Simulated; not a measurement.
# RbF3V, a composed functional: a self-consistent calculation at fixed positions

Program: an electronic-structure code (development build), plane waves with its own PAW datasets. The cell is strained, with displaced atoms. It was generated, and needn't be a real material.

## Input

Lengths are in Å, energies in eV and positions fractional. Keys for the starting density, mixing and convergence are left out.

```yaml
crystal:
  lattice:
    - [4.132774, -0.049724, 0.031054]
    - [-0.049724, 4.202699, -0.023147]
    - [0.031054, -0.023147, 4.202388]
  atoms:
    - { symbol: Rb, position: [0.005128, 0.989015, 0.980841] }
    - { symbol: F, position: [0.499267, 0.491318, 0.003429] }
    - { symbol: F, position: [0.013588, 0.509588, 0.505269] }
    - { symbol: F, position: [0.49427, 0.0046, 0.514009] }
    - { symbol: V, position: [0.504377, 0.503798, 0.504069], spin: 2.0 }
kpoints:
  mp_grid: { grid: [3, 3, 3], shift: [0, 0, 0] }
magnetization:
  spin_polarized: true
scf:
  occupations: { method: fermi_dirac, width: 0.0241 }
hamiltonian:
  pseudopotentials: { kind: paw }
  xc: { exchange: pbe, correlation: pbe, exx: { coeff: 0.13 } }
basis:
  ecutwfc: 420
```

## Result

The hybrid ran on the mesh above. Its free energy and density were then corrected to a 4×4×4 mesh, by adding the change that a PBE run showed between the two meshes.

- Free energy: -8610.9904 eV per cell, -1722.1981 eV per atom (its zero depends on the PAW datasets)
- Valence electrons: 43
- k-points at the start of the run: 14
- Spin: collinear
- Total spin moment of the cell: about 3.0 μB

Electrons near each atom are the smooth valence density's integral over a sphere (radii in Å: Rb 1.40, F 0.96, V 1.40). The spheres may overlap, only waves up to 11 Å⁻¹ are summed, and the values aren't ionic charges. The spin moments are the program's own, from other spheres that don't overlap.

| Atom | Electrons | Spin moment, μB |
|---|---|---|
| Rb 1 | 7.49 | 0.00 |
| F 2 | 6.75 | 0.03 |
| F 3 | 6.76 | 0.03 |
| F 4 | 6.75 | 0.03 |
| V 5 | 12.24 | 2.21 |

Long-wave Fourier components of the smooth valence density, as its integral over the cell times exp(-iG·r), in electrons:

| h k l | d, Å | Re | Im |
|---|---|---|---|
| 0 0 1 | 4.202 | -10.5 | 1.58 |
| 0 1 0 | 4.202 | -10.5 | 0.50 |
| 1 0 0 | 4.132 | -10.5 | -0.70 |
| 0 1 -1 | 2.987 | 7.01 | -1.10 |
| 1 -1 0 | 2.982 | 6.96 | -0.94 |
| 1 0 1 | 2.968 | 6.94 | 0.38 |
| 0 1 1 | 2.955 | 6.83 | 0.30 |
| 1 0 -1 | 2.925 | 6.74 | 0.19 |
| 1 1 0 | 2.912 | 6.82 | 0.80 |
| 1 -1 1 | 2.453 | 10.4 | -0.48 |
| 1 -1 -1 | 2.411 | 10.1 | -0.17 |
| 1 1 1 | 2.396 | 10.0 | -0.06 |
| 1 1 -1 | 2.390 | 10.0 | 0.25 |
| 0 0 2 | 2.101 | 20.8 | -1.02 |

This state isn't known to be the ground state.
